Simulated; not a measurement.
# FeO3Pb, PBE +U: a self-consistent calculation at fixed positions

Program: an electronic-structure code (development build), plane waves with its own PAW datasets. The cell is a known structure type with other elements put in, at an estimated volume. It was generated, and needn't be a real material.

## Input

Lengths are in Å, energies in eV and positions fractional. Keys for the starting density, mixing and convergence are left out.

```yaml
crystal:
  lattice:
    - [3.94696566, 0.0, 0.0]
    - [0.0, 3.94696566, 0.0]
    - [0.0, 0.0, 3.94696566]
  atoms:
    - { symbol: Fe, position: [0.0, 0.0, 0.0], spin: 4.0 }
    - { symbol: O, position: [0.5, 0.0, 0.0] }
    - { symbol: O, position: [0.0, 0.5, 0.0] }
    - { symbol: O, position: [0.0, 0.0, 0.5] }
    - { symbol: Pb, position: [0.5, 0.5, 0.5] }
kpoints:
  mp_grid: { grid: [5, 5, 5], shift: [0.5, 0.5, 0.5] }
magnetization:
  spin_polarized: true
scf:
  occupations: { method: fermi_dirac, width: 0.0254 }
hamiltonian:
  pseudopotentials: { kind: paw }
  xc: pbe
  hubbard:
    projectors: all-electron-ortho-atomic
    sites: [{ species: Fe, l: d, u_eff: 2.13 }]
basis:
  ecutwfc: 420
```

## Result

- Free energy: -18085.9187 eV per cell, -3617.1837 eV per atom (its zero depends on the PAW datasets)
- Energy extrapolated to zero smearing: -18085.9170 eV per cell
- Valence electrons: 48
- k-points at the start of the run: 10
- Spin: collinear
- Total spin moment of the cell: about 4.0 μB

Electrons near each atom are the smooth valence density's integral over a sphere (radii in Å: Fe 1.40, O 0.95, Pb 1.40). The spheres may overlap, only waves up to 11 Å⁻¹ are summed, and the values aren't ionic charges. The spin moments are the program's own, from other spheres that don't overlap.

| Atom | Electrons | Spin moment, μB |
|---|---|---|
| Fe 1 | 16.10 | 3.27 |
| O 2 | 5.61 | 0.13 |
| O 3 | 5.61 | 0.13 |
| O 4 | 5.61 | 0.13 |
| Pb 5 | 11.76 | 0.02 |

Eigenvalues of the Hubbard occupation matrices (spin up; spin down):

- Fe 1 3d: 0.85 0.85 1.00 1.00 1.00; 0.22 0.22 0.22 0.30 0.30

Long-wave Fourier components of the smooth valence density, as the integral over the cell of the density times exp(-iG·r), in electrons:

| h k l | d, Å | Re | Im |
|---|---|---|---|
| 0 0 1 | 3.947 | 8.40 | 0.00 |
| 0 1 0 | 3.947 | 8.40 | 0.00 |
| 1 0 0 | 3.947 | 8.40 | 0.00 |
| 0 1 1 | 2.791 | 13.3 | 0.00 |
| 0 1 -1 | 2.791 | 13.3 | 0.00 |
| 1 0 1 | 2.791 | 13.3 | 0.00 |
| 1 0 -1 | 2.791 | 13.3 | 0.00 |
| 1 1 0 | 2.791 | 13.3 | 0.00 |
| 1 -1 0 | 2.791 | 13.3 | 0.00 |
| 1 1 1 | 2.279 | -6.60 | 0.00 |
| 1 1 -1 | 2.279 | -6.60 | 0.00 |
| 1 -1 1 | 2.279 | -6.60 | 0.00 |
| 1 -1 -1 | 2.279 | -6.60 | 0.00 |
| 0 0 2 | 1.974 | 21.2 | 0.00 |

This state isn't known to be the ground state.
